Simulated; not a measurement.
# Os2V4O8B, a composed functional: a self-consistent calculation at fixed positions

Program: an electronic-structure code (development build), plane waves with its own PAW datasets. The cell is a crystal's, with a point defect. It was generated, and needn't be a real material.

## Input

Lengths are in Å, energies in eV and positions fractional. Keys for the starting density, mixing and convergence are left out.

```yaml
crystal:
  lattice:
    - [0.052224, 4.442445, 4.129312]
    - [4.50607, 0.00773, 4.173806]
    - [4.481901, 4.462769, 0.0319]
  atoms:
    - { symbol: Os, position: [0.992488, 0.00624, 0.003379] }
    - { symbol: Os, position: [0.248611, 0.252363, 0.245242] }
    - { symbol: V, position: [0.630007, 0.621862, 0.620639] }
    - { symbol: V, position: [0.119009, 0.625097, 0.629983] }
    - { symbol: V, position: [0.624251, 0.622491, 0.124931] }
    - { symbol: V, position: [0.621513, 0.1204, 0.628358] }
    - { symbol: O, position: [0.392878, 0.377698, 0.382569] }
    - { symbol: O, position: [0.408799, 0.86502, 0.866189] }
    - { symbol: O, position: [0.388798, 0.384208, 0.841406] }
    - { symbol: O, position: [0.860085, 0.405259, 0.86896] }
    - { symbol: O, position: [0.850191, 0.384221, 0.386697] }
    - { symbol: O, position: [0.86334, 0.867572, 0.863729] }
    - { symbol: O, position: [0.389915, 0.842676, 0.381164] }
    - { symbol: O, position: [0.85896, 0.865073, 0.407559] }
    - { symbol: B, position: [0.214283, 0.630551, 0.206381] }
kpoints:
  mp_grid: { grid: [4, 4, 4], shift: [0.0, 0.5, 0.5] }
magnetization:
  spin_polarized: false
scf:
  occupations: { method: fermi_dirac }
  lower_state_search: "off"
hamiltonian:
  pseudopotentials: { kind: paw }
  xc: { exchange: { rpw86: 0.67, pbe: 0.33 }, correlation: lda }
total_charge: 2
basis:
  ecutwfc: 420
```

## Result

- Free energy: -39669.8309 eV per cell, -2644.6554 eV per atom (its zero depends on the PAW datasets)
- Energy extrapolated to zero smearing: -39669.5522 eV per cell
- Valence electrons: 133
- k-points at the start of the run: 32
- Spin: not polarised

Electrons near each atom are the smooth valence density's integral over a sphere (radii in Å: Os 1.40, V 1.40, O 0.95, B 1.15). The spheres may overlap, only waves up to 11 Å⁻¹ are summed, and the values aren't ionic charges.

| Atom | Electrons |
|---|---|
| Os 1 | 14.81 |
| Os 2 | 14.86 |
| V 3 | 12.37 |
| V 4 | 12.36 |
| V 5 | 12.50 |
| V 6 | 12.36 |
| O 7 | 5.79 |
| O 8 | 5.73 |
| O 9 | 5.71 |
| O 10 | 5.74 |
| O 11 | 5.71 |
| O 12 | 5.69 |
| O 13 | 5.70 |
| O 14 | 5.73 |
| B 15 | 3.13 |

Long-wave Fourier components of the smooth valence density, as its integral over the cell times exp(-iG·r), in electrons:

| h k l | d, Å | Re | Im |
|---|---|---|---|
| 1 1 1 | 5.049 | -3.15 | -6.25 |
| 0 1 0 | 5.040 | -6.92 | 6.29 |
| 0 0 1 | 4.999 | -3.99 | 3.02 |
| 1 0 0 | 4.969 | -4.93 | 4.79 |
| 0 1 1 | 4.467 | 0.86 | 1.00 |
| 1 0 1 | 4.449 | -2.11 | -1.29 |
| 1 1 0 | 4.135 | 0.04 | 1.74 |
| 1 1 2 | 3.162 | 19.6 | -2.63 |
| 1 -1 0 | 3.142 | 18.0 | 0.97 |
| 1 2 1 | 3.062 | 18.1 | -0.17 |
| 0 1 -1 | 3.033 | 17.3 | -1.46 |
| 2 1 1 | 3.024 | 18.8 | 0.55 |
| 1 0 -1 | 3.008 | 20.1 | -0.53 |
| 1 2 2 | 2.690 | 19.4 | -16.5 |

This state isn't known to be the ground state.
